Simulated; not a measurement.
# Ba2P8Ni2, a composed functional: a self-consistent calculation at fixed positions

Program: an electronic-structure code (development build), plane waves with its own PAW datasets. The cell is a crystal's, with a point defect. It was generated, and needn't be a real material.

## Input

Lengths are in Å, energies in eV and positions fractional. Keys for the starting density, mixing and convergence are left out.

```yaml
crystal:
  lattice:
    - [4.490522, 0.020552, 0.033719]
    - [2.209455, -7.858709, -0.009547]
    - [-0.047085, -0.021165, -6.321553]
  atoms:
    - { symbol: Ba, position: [0.140724, 0.70155, 0.245938] }
    - { symbol: Ba, position: [0.861117, 0.289143, 0.728937] }
    - { symbol: P, position: [0.420234, 0.173887, 0.284914] }
    - { symbol: Ni, position: [0.600211, 0.822064, 0.761031] }
    - { symbol: P, position: [0.306161, 0.397838, 0.482382] }
    - { symbol: P, position: [0.683757, 0.597729, 0.985325] }
    - { symbol: P, position: [0.329366, 0.326103, 0.002829] }
    - { symbol: P, position: [0.673267, 0.667395, 0.510543] }
    - { symbol: P, position: [0.517754, 0.949412, 0.089439] }
    - { symbol: Ni, position: [0.486684, 0.056745, 0.584372] }
    - { symbol: P, position: [0.910949, 0.156831, 0.293608] }
    - { symbol: P, position: [0.075701, 0.836943, 0.796049] }
kpoints:
  mp_grid: { grid: [4, 3, 3], shift: [0.0, 0.5, 0.0] }
magnetization:
  spin_polarized: false
scf:
  occupations: { method: fermi_dirac }
  lower_state_search: "off"
hamiltonian:
  pseudopotentials: { kind: paw }
  xc: { exchange: r2scan, correlation: pbe }
total_charge: 2
basis:
  ecutwfc: 500
```

## Result

- Free energy: -29704.2677 eV per cell, -2475.3556 eV per atom (its zero depends on the PAW datasets)
- Energy extrapolated to zero smearing: -29704.1239 eV per cell
- Valence electrons: 94
- k-points at the start of the run: 19
- Spin: not polarised

Electrons near each atom are the smooth valence density's integral over a sphere (radii in Å: Ba 1.40, P 1.39, Ni 1.38). The spheres may overlap, only waves up to 11 Å⁻¹ are summed, and the values aren't ionic charges.

| Atom | Electrons |
|---|---|
| Ba 1 | 7.53 |
| Ba 2 | 7.54 |
| P 3 | 5.65 |
| Ni 4 | 18.55 |
| P 5 | 4.51 |
| P 6 | 4.26 |
| P 7 | 4.39 |
| P 8 | 4.54 |
| P 9 | 4.42 |
| Ni 10 | 17.63 |
| P 11 | 4.45 |
| P 12 | 4.26 |

Long-wave Fourier components of the smooth valence density, as its integral over the cell times exp(-iG·r), in electrons:

| h k l | d, Å | Re | Im |
|---|---|---|---|
| 0 1 0 | 7.869 | 18.6 | 6.78 |
| 0 0 1 | 6.321 | -11.6 | 19.2 |
| 0 1 1 | 4.944 | -17.5 | 19.6 |
| 0 1 -1 | 4.912 | -2.26 | -3.60 |
| 1 0 0 | 4.328 | -26.2 | 6.90 |
| 1 1 0 | 4.307 | -27.0 | -1.67 |
| 0 2 0 | 3.934 | -9.57 | 0.79 |
| 1 0 -1 | 3.598 | 24.2 | 17.0 |
| 1 1 -1 | 3.580 | -2.14 | 12.9 |
| 1 0 1 | 3.545 | -4.27 | -14.7 |
| 1 1 1 | 3.539 | 21.3 | -20.9 |
| 1 -1 0 | 3.426 | -11.8 | 6.98 |
| 1 2 0 | 3.396 | -12.6 | -4.87 |
| 0 2 1 | 3.350 | -22.9 | 7.02 |

This state isn't known to be the ground state.
